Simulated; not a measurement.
# Zr8O16, PBE +U: a self-consistent calculation at fixed positions

Program: an electronic-structure code (development build), plane waves with its own PAW datasets. The cell is a crystal's, with a point defect. It was generated, and needn't be a real material.

## Input

Lengths are in Å, energies in eV and positions fractional. Keys for the starting density, mixing and convergence are left out.

```yaml
crystal:
  lattice:
    - [0.0, 5.04888114, 5.04888114]
    - [5.04888114, 0.0, 5.04888114]
    - [5.04888114, 5.04888114, 0.0]
  atoms:
    - { symbol: Zr, position: [0.007830275, 0.007830275, 0.007830275] }
    - { symbol: Zr, position: [0.007830275, 0.007830275, 0.476509176] }
    - { symbol: Zr, position: [0.007830275, 0.476509176, 0.007830275] }
    - { symbol: Zr, position: [0.0, 0.5, 0.5] }
    - { symbol: Zr, position: [0.476509176, 0.007830275, 0.007830275] }
    - { symbol: Zr, position: [0.5, 0.0, 0.5] }
    - { symbol: Zr, position: [0.5, 0.5, 0.0] }
    - { symbol: Zr, position: [0.5, 0.5, 0.5] }
    - { symbol: O, position: [0.125, 0.125, 0.125] }
    - { symbol: O, position: [0.125, 0.125, 0.625] }
    - { symbol: O, position: [0.125, 0.625, 0.125] }
    - { symbol: O, position: [0.125, 0.625, 0.625] }
    - { symbol: O, position: [0.625, 0.125, 0.125] }
    - { symbol: O, position: [0.625, 0.125, 0.625] }
    - { symbol: O, position: [0.625, 0.625, 0.125] }
    - { symbol: O, position: [0.625, 0.625, 0.625] }
    - { symbol: O, position: [0.375, 0.375, 0.375] }
    - { symbol: O, position: [0.375, 0.375, 0.875] }
    - { symbol: O, position: [0.375, 0.875, 0.375] }
    - { symbol: O, position: [0.375, 0.875, 0.875] }
    - { symbol: O, position: [0.875, 0.375, 0.375] }
    - { symbol: O, position: [0.875, 0.375, 0.875] }
    - { symbol: O, position: [0.875, 0.875, 0.375] }
    - { symbol: O, position: [0.875, 0.875, 0.875], spin: 1.0 }
kpoints:
  mp_grid: { grid: [3, 3, 3], shift: [0.0, 0.0, 0.0] }
magnetization:
  spin_polarized: true
scf:
  occupations: { method: fermi_dirac, width: 0.0442 }
hamiltonian:
  pseudopotentials: { kind: paw }
  xc: pbe
  hubbard:
    projectors: all-electron-ortho-atomic
    sites: [{ species: O, l: p, u_eff: 5.17 }]
basis:
  ecutwfc: 420
total_charge: 1
```

## Result

- Free energy: -42567.4514 eV per cell, -1773.6438 eV per atom (its zero depends on the PAW datasets)
- Energy extrapolated to zero smearing: -42567.4514 eV per cell
- Valence electrons: 191
- k-points at the start of the run: 14 (the crystal's symmetry wasn't imposed)
- Spin: collinear
- Total spin moment of the cell: about 1.0 μB

Electrons near each atom are the smooth valence density's integral over a sphere (radii in Å: Zr 1.40, O 0.95). The spheres may overlap, only waves up to 11 Å⁻¹ are summed, and the values aren't ionic charges. The spin moments are the program's own, from other spheres that don't overlap.

| Atom | Electrons | Spin moment, μB |
|---|---|---|
| Zr 1 | 10.16 | 0.00 |
| Zr 2 | 10.16 | 0.00 |
| Zr 3 | 10.15 | 0.00 |
| Zr 4 | 10.09 | 0.00 |
| Zr 5 | 10.16 | 0.00 |
| Zr 6 | 10.09 | 0.00 |
| Zr 7 | 10.09 | 0.00 |
| Zr 8 | 10.09 | 0.00 |
| O 9 | 6.02 | 0.01 |
| O 10 | 5.85 | 0.04 |
| O 11 | 5.85 | 0.03 |
| O 12 | 5.85 | 0.03 |
| O 13 | 5.85 | 0.04 |
| O 14 | 5.85 | 0.04 |
| O 15 | 5.85 | 0.03 |
| O 16 | 5.88 | 0.00 |
| O 17 | 5.87 | 0.02 |
| O 18 | 5.90 | 0.00 |
| O 19 | 5.90 | 0.00 |
| O 20 | 5.90 | 0.00 |
| O 21 | 5.90 | 0.00 |
| O 22 | 5.90 | 0.00 |
| O 23 | 5.90 | 0.00 |
| O 24 | 5.58 | 0.74 |

Long-wave Fourier components of the smooth valence density, as its integral over the cell times exp(-iG·r), in electrons:

| h k l | d, Å | Re | Im |
|---|---|---|---|
| 0 0 1 | 5.830 | -0.10 | -2.80 |
| 0 1 0 | 5.830 | -0.08 | -2.78 |
| 1 0 0 | 5.830 | -0.10 | -2.80 |
| 1 1 1 | 5.830 | 0.10 | -2.80 |
| 0 1 1 | 5.049 | 0.00 | -3.48 |
| 1 0 1 | 5.049 | 0.00 | -3.48 |
| 1 1 0 | 5.049 | 0.00 | -3.48 |
| 1 2 1 | 3.570 | -0.08 | 0.00 |
| 2 1 1 | 3.570 | 0.03 | 0.00 |
| 0 1 -1 | 3.570 | 0.08 | 0.00 |
| 1 0 -1 | 3.570 | -0.03 | 0.00 |
| 1 1 2 | 3.570 | 0.03 | 0.00 |
| 1 -1 0 | 3.570 | 0.08 | 0.00 |
| 0 1 2 | 3.045 | -0.09 | -0.76 |

This state isn't known to be the ground state.
